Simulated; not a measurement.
# Ag2Tb2Rb2Se6, PBE: a self-consistent calculation at fixed positions

Program: an electronic-structure code (development build), plane waves with its own PAW datasets. The cell is a known structure type with other elements put in, then strained and with its atoms displaced. It was generated, and needn't be a real material.

## Input

Lengths are in Å, energies in eV and positions fractional. Keys for the starting density, mixing and convergence are left out.

```yaml
crystal:
  lattice:
    - [4.283233, 0.004286, -0.026168]
    - [2.134019, -7.673758, -0.029837]
    - [0.067087, -0.024226, -11.11813]
  atoms:
    - { symbol: Ag, position: [0.473559, 0.085712, 0.25684] }
    - { symbol: Ag, position: [0.512319, 0.901632, 0.752051] }
    - { symbol: Tb, position: [0.996345, 0.004712, 0.501143] }
    - { symbol: Tb, position: [0.988139, 0.987283, 0.998219] }
    - { symbol: Rb, position: [0.703916, 0.512795, 0.258602] }
    - { symbol: Rb, position: [0.271766, 0.493048, 0.738141] }
    - { symbol: Se, position: [0.035558, 0.882778, 0.237929] }
    - { symbol: Se, position: [0.957134, 0.125379, 0.754442] }
    - { symbol: Se, position: [0.396877, 0.266596, 0.453324] }
    - { symbol: Se, position: [0.613431, 0.751456, 0.955916] }
    - { symbol: Se, position: [0.584897, 0.76256, 0.535511] }
    - { symbol: Se, position: [0.397391, 0.242502, 0.041316] }
kpoints:
  mp_grid: { grid: [4, 3, 2], shift: [0.0, 0.0, 0.0] }
magnetization:
  spin_polarized: false
scf:
  occupations: { method: fermi_dirac }
  lower_state_search: "off"
hamiltonian:
  pseudopotentials: { kind: paw }
  xc: pbe
basis:
  ecutwfc: 420
```

## Result

- Free energy: -74420.6818 eV per cell, -6201.7235 eV per atom (its zero depends on the PAW datasets)
- Energy extrapolated to zero smearing: -74419.8843 eV per cell
- Valence electrons: 190
- k-points at the start of the run: 14
- Spin: not polarised

Electrons near each atom are the smooth valence density's integral over a sphere (radii in Å: Ag 1.40, Tb 1.40, Rb 1.40, Se 1.40). The spheres may overlap, only waves up to 11 Å⁻¹ are summed, and the values aren't ionic charges.

| Atom | Electrons |
|---|---|
| Ag 1 | 18.08 |
| Ag 2 | 18.09 |
| Tb 3 | 16.77 |
| Tb 4 | 16.82 |
| Rb 5 | 7.44 |
| Rb 6 | 7.44 |
| Se 7 | 15.03 |
| Se 8 | 14.99 |
| Se 9 | 14.96 |
| Se 10 | 15.01 |
| Se 11 | 15.00 |
| Se 12 | 14.92 |

Long-wave Fourier components of the smooth valence density, as its integral over the cell times exp(-iG·r), in electrons:

| h k l | d, Å | Re | Im |
|---|---|---|---|
| 0 0 1 | 11.117 | -0.07 | -0.42 |
| 0 1 0 | 7.676 | 70.8 | 1.79 |
| 0 1 1 | 6.330 | -10.2 | 2.05 |
| 0 1 -1 | 6.304 | 15.5 | 2.76 |
| 0 0 2 | 5.559 | 5.96 | 2.51 |
| 0 1 2 | 4.511 | -1.78 | 0.15 |
| 0 1 -2 | 4.493 | -5.16 | 1.37 |
| 1 0 0 | 4.128 | -20.7 | -0.09 |
| 1 1 0 | 4.123 | -5.64 | 0.58 |
| 1 0 1 | 3.883 | -3.73 | 3.75 |
| 1 1 1 | 3.882 | 23.8 | 2.82 |
| 1 0 -1 | 3.856 | 10.0 | 1.22 |
| 1 1 -1 | 3.850 | -26.1 | 1.30 |
| 0 2 0 | 3.838 | 0.93 | 5.46 |

This state isn't known to be the ground state.
